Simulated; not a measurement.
# KZn3P3, r2SCAN: a self-consistent calculation at fixed positions

Program: an electronic-structure code (development build), plane waves with its own PAW datasets. The cell is a crystal's, with a point defect. It was generated, and needn't be a real material.

## Input

Lengths are in Å, energies in eV and positions fractional. Keys for the starting density, mixing and convergence are left out.

```yaml
crystal:
  lattice:
    - [4.006395, -0.08443, -0.007804]
    - [-2.076316, 3.379312, 0.098515]
    - [0.026764, -1.917006, 11.135643]
  atoms:
    - { symbol: K, position: [0.540233, 0.989154, 0.489958] }
    - { symbol: Zn, position: [0.656663, 0.398903, 0.088333] }
    - { symbol: Zn, position: [0.027368, 0.081855, 0.242395] }
    - { symbol: Zn, position: [0.905655, 0.79611, 0.743832] }
    - { symbol: P, position: [0.219077, 0.443093, 0.695813] }
    - { symbol: P, position: [0.702516, 0.490162, 0.306961] }
    - { symbol: P, position: [0.043556, 0.026573, 0.996475] }
kpoints:
  mp_grid: { grid: [5, 5, 2], shift: [0.0, 0.0, 0.0] }
magnetization:
  spin_polarized: false
scf:
  occupations: { method: fermi_dirac }
  lower_state_search: "off"
hamiltonian:
  pseudopotentials: { kind: paw }
  xc: r2scan
total_charge: -1
basis:
  ecutwfc: 500
```

## Result

- Free energy: -13791.7022 eV per cell, -1970.2432 eV per atom (its zero depends on the PAW datasets)
- Energy extrapolated to zero smearing: -13791.6635 eV per cell
- Valence electrons: 61
- k-points at the start of the run: 26
- Spin: not polarised

Electrons near each atom are the smooth valence density's integral over a sphere (radii in Å: K 1.40, Zn 1.40, P 1.39). The spheres may overlap, only waves up to 11 Å⁻¹ are summed, and the values aren't ionic charges.

| Atom | Electrons |
|---|---|
| K 1 | 7.96 |
| Zn 2 | 11.51 |
| Zn 3 | 11.58 |
| Zn 4 | 11.47 |
| P 5 | 4.66 |
| P 6 | 4.82 |
| P 7 | 4.44 |

Long-wave Fourier components of the smooth valence density, as its integral over the cell times exp(-iG·r), in electrons:

| h k l | d, Å | Re | Im |
|---|---|---|---|
| 0 0 1 | 11.185 | 2.99 | -6.48 |
| 0 0 2 | 5.593 | -11.3 | -10.1 |
| 0 0 3 | 3.728 | 0.39 | -10.4 |
| 1 -1 0 | 3.491 | 13.1 | -10.2 |
| 1 -1 1 | 3.404 | 6.70 | -10.4 |
| 1 0 0 | 3.361 | 7.77 | 11.6 |
| 0 1 0 | 3.303 | 6.33 | -2.05 |
| 0 1 -1 | 3.297 | 7.31 | -3.78 |
| 1 0 -1 | 3.286 | 1.77 | 1.45 |
| 1 -1 -1 | 3.265 | 6.73 | -7.96 |
| 1 0 1 | 3.155 | 4.44 | 6.45 |
| 1 -1 2 | 3.063 | -23.9 | -1.26 |
| 0 1 1 | 3.052 | -22.0 | -6.74 |
| 0 1 -2 | 3.038 | 1.45 | -11.3 |

This state isn't known to be the ground state.
